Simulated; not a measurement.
# O8Si2Na4, a composed functional: a self-consistent calculation at fixed positions

Program: an electronic-structure code (development build), plane waves with its own PAW datasets. The cell is a known structure type with other elements put in, at an estimated volume, with no exact symmetry. It was generated, and needn't be a real material.

## Input

Lengths are in Å, energies in eV and positions fractional. Keys for the starting density, mixing and convergence are left out.

```yaml
crystal:
  lattice:
    - [-0.02014259, 4.65123918, 4.56944016]
    - [4.59083272, -0.02319751, 4.57249508]
    - [4.56244053, 4.62590191, 0.00519468]
  atoms:
    - { symbol: O, position: [0.260477, 0.261214, 0.265706] }
    - { symbol: O, position: [0.294252, 0.737553, 0.733596] }
    - { symbol: O, position: [0.261031, 0.255935, 0.717851] }
    - { symbol: O, position: [0.730414, 0.289608, 0.740372] }
    - { symbol: O, position: [0.708444, 0.260496, 0.264577] }
    - { symbol: O, position: [0.738146, 0.739727, 0.733731] }
    - { symbol: O, position: [0.264665, 0.716068, 0.261544] }
    - { symbol: O, position: [0.739013, 0.738277, 0.285431] }
    - { symbol: Si, position: [0.376328, 0.371802, 0.372012] }
    - { symbol: Si, position: [0.628955, 0.622754, 0.622685] }
    - { symbol: Na, position: [0.99634, 0.999017, 0.004789] }
    - { symbol: Na, position: [0.498479, 0.00795, 0.995914] }
    - { symbol: Na, position: [0.997982, 0.001284, 0.50108] }
    - { symbol: Na, position: [0.998904, 0.50279, 0.000587] }
kpoints:
  mp_grid: { grid: [4, 4, 4], shift: [0.0, 0.0, 0.5] }
magnetization:
  spin_polarized: false
scf:
  occupations: { method: gaussian, width: 0.2954 }
  lower_state_search: "off"
hamiltonian:
  pseudopotentials: { kind: paw }
  xc: { exchange: b88, correlation: lda }
basis:
  ecutwfc: 420
```

## Result

- Free energy: -11920.9602 eV per cell, -851.4972 eV per atom (its zero depends on the PAW datasets)
- Energy extrapolated to zero smearing: -11920.5287 eV per cell
- Valence electrons: 92
- k-points at the start of the run: 32
- Spin: not polarised

Electrons near each atom are the smooth valence density's integral over a sphere (radii in Å: O 0.95, Si 1.40, Na 1.40). The spheres may overlap, only waves up to 11 Å⁻¹ are summed, and the values aren't ionic charges.

| Atom | Electrons |
|---|---|
| O 1 | 5.61 |
| O 2 | 5.58 |
| O 3 | 5.56 |
| O 4 | 5.59 |
| O 5 | 5.60 |
| O 6 | 5.58 |
| O 7 | 5.55 |
| O 8 | 5.59 |
| Si 9 | 4.78 |
| Si 10 | 4.94 |
| Na 11 | 8.35 |
| Na 12 | 8.36 |
| Na 13 | 8.35 |
| Na 14 | 8.33 |

Long-wave Fourier components of the smooth valence density, as its integral over the cell times exp(-iG·r), in electrons:

| h k l | d, Å | Re | Im |
|---|---|---|---|
| 0 1 0 | 5.334 | 7.68 | -0.31 |
| 1 0 0 | 5.329 | 6.69 | 0.33 |
| 1 1 1 | 5.299 | -7.00 | 0.33 |
| 0 0 1 | 5.291 | 7.12 | -0.06 |
| 1 0 1 | 4.650 | 0.01 | -0.66 |
| 0 1 1 | 4.587 | -0.01 | -0.38 |
| 1 1 0 | 4.568 | -0.16 | 0.38 |
| 1 -1 0 | 3.283 | 3.16 | -0.68 |
| 2 1 1 | 3.260 | -3.07 | -0.02 |
| 0 1 -1 | 3.258 | 2.75 | -0.36 |
| 1 1 2 | 3.248 | -2.94 | -0.24 |
| 1 2 1 | 3.240 | -2.78 | -0.33 |
| 1 0 -1 | 3.234 | 2.96 | 0.60 |
| 1 -1 1 | 2.804 | -15.3 | -0.72 |

This state isn't known to be the ground state.
